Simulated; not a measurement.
# Ba2CuBr2O, a composed functional: a self-consistent calculation at fixed positions

Program: an electronic-structure code (development build), plane waves with its own PAW datasets. The cell is a crystal's, with a point defect. It was generated, and needn't be a real material.

## Input

Lengths are in Å, energies in eV and positions fractional. Keys for the starting density, mixing and convergence are left out.

```yaml
crystal:
  lattice:
    - [4.547197, -0.018552, -0.133987]
    - [-2.289665, 3.994135, 0.103123]
    - [-2.585851, 1.433121, 10.66644]
  atoms:
    - { symbol: Ba, position: [0.752465, 0.245121, 0.25146] }
    - { symbol: Ba, position: [0.280282, 0.736318, 0.748634] }
    - { symbol: Cu, position: [0.46946, 0.442704, 0.5032], spin: 1.0 }
    - { symbol: Br, position: [0.969402, 0.994808, 0.998383] }
    - { symbol: Br, position: [0.434663, 0.559945, 0.322342] }
    - { symbol: O, position: [0.539114, 0.439062, 0.684745] }
kpoints:
  mp_grid: { grid: [3, 3, 1], shift: [0, 0, 0] }
magnetization:
  spin_polarized: true
scf:
  occupations: { method: fermi_dirac, width: 0.0886 }
hamiltonian:
  pseudopotentials: { kind: paw }
  xc:
    exchange: pbe
    correlation: pbe
    exx: { coeff: 0.453, omega: 0.274 }
basis:
  ecutwfc: 420
```

## Result

The hybrid ran on the mesh above. Its free energy and density were then corrected to a 5×5×2 mesh, by adding the change that a PBE run showed between the two meshes.

- Free energy: -24684.6175 eV per cell, -4114.1029 eV per atom (its zero depends on the PAW datasets)
- Valence electrons: 59
- k-points at the start of the run: 5
- Spin: collinear
- Total spin moment of the cell: about 1.0 μB

Electrons near each atom are the smooth valence density's integral over a sphere (radii in Å: Ba 1.40, Cu 1.40, Br 1.40, O 0.95). The spheres may overlap, only waves up to 11 Å⁻¹ are summed, and the values aren't ionic charges. The spin moments are the program's own, from other spheres that don't overlap.

| Atom | Electrons | Spin moment, μB |
|---|---|---|
| Ba 1 | 7.52 | 0.07 |
| Ba 2 | 7.32 | 0.01 |
| Cu 3 | 19.08 | 0.04 |
| Br 4 | 6.11 | 0.01 |
| Br 5 | 6.96 | 0.01 |
| O 6 | 5.64 | 0.05 |

Long-wave Fourier components of the smooth valence density, as its integral over the cell times exp(-iG·r), in electrons:

| h k l | d, Å | Re | Im |
|---|---|---|---|
| 0 0 1 | 10.572 | -17.4 | 0.12 |
| 0 0 2 | 5.286 | 2.26 | -0.59 |
| 1 -1 -1 | 3.957 | -19.1 | 1.42 |
| 0 1 0 | 3.945 | -19.9 | -6.02 |
| 1 0 0 | 3.884 | -21.4 | -2.51 |
| 0 1 1 | 3.881 | 16.1 | 4.03 |
| 1 0 -1 | 3.855 | 16.2 | 6.67 |
| 1 -1 0 | 3.788 | 17.3 | -0.68 |
| 1 -1 -2 | 3.629 | 28.3 | -1.56 |
| 0 1 -1 | 3.535 | 27.5 | 7.78 |
| 0 0 3 | 3.524 | -3.14 | 0.03 |
| 1 0 1 | 3.466 | 28.4 | 1.13 |
| 1 0 -2 | 3.407 | -7.14 | -3.88 |
| 0 1 2 | 3.401 | -7.69 | -3.40 |

This state isn't known to be the ground state.
